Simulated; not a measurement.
# Hg, PBE: a self-consistent calculation at fixed positions

Program: an electronic-structure code (development build), plane waves with its own PAW datasets. The system is an isolated atom, molecule or cluster in a periodic box.

## Input

Lengths are in Å, energies in eV and positions fractional. Keys for the starting density, mixing and convergence are left out.

```yaml
crystal:
  lattice:
    - [5.264008, 0.0, 0.0]
    - [0.0, 7.965498, 0.0]
    - [0.0, 0.0, 7.448567]
  atoms:
    - { symbol: Hg, position: [0.849093, 0.851126, 0.326807] }
kpoints:
  mp_grid: { grid: [1, 1, 1], shift: [0.0, 0.0, 0.0] }
magnetization:
  spin_polarized: false
scf:
  occupations: { method: fermi_dirac }
  lower_state_search: "off"
hamiltonian:
  pseudopotentials: { kind: paw }
  xc: pbe
basis:
  ecutwfc: 420
```

## Result

- Free energy: -13813.5305 eV per cell, -13813.5305 eV per atom (its zero depends on the PAW datasets)
- Energy extrapolated to zero smearing: -13813.5305 eV per cell
- Valence electrons: 20
- k-points at the start of the run: 1
- Spin: not polarised

Electrons near each atom are the smooth valence density's integral over a sphere (radii in Å: Hg 1.40). The spheres may overlap, only waves up to 11 Å⁻¹ are summed, and the values aren't ionic charges.

| Atom | Electrons |
|---|---|
| Hg 1 | 18.45 |

Long-wave Fourier components of the smooth valence density, as its integral over the cell times exp(-iG·r), in electrons:

| h k l | d, Å | Re | Im |
|---|---|---|---|
| 0 1 0 | 7.965 | 11.0 | 14.9 |
| 0 0 1 | 7.449 | -8.52 | -16.3 |
| 0 1 1 | 5.441 | 7.49 | -15.4 |
| 0 1 -1 | 5.441 | -16.9 | 2.61 |
| 1 0 0 | 5.264 | 9.85 | 13.7 |
| 1 1 0 | 4.392 | -4.86 | 15.0 |
| 1 -1 0 | 4.392 | 15.8 | 0.20 |
| 1 0 1 | 4.299 | 7.03 | -14.0 |
| 1 0 -1 | 4.299 | -15.5 | 2.19 |
| 0 2 0 | 3.983 | -4.47 | 14.5 |
| 1 1 1 | 3.783 | 14.5 | -2.48 |
| 1 1 -1 | 3.783 | -10.3 | -10.5 |
| 1 -1 1 | 3.783 | -6.66 | -13.1 |
| 1 -1 -1 | 3.783 | -6.98 | 12.9 |

This state isn't known to be the ground state.
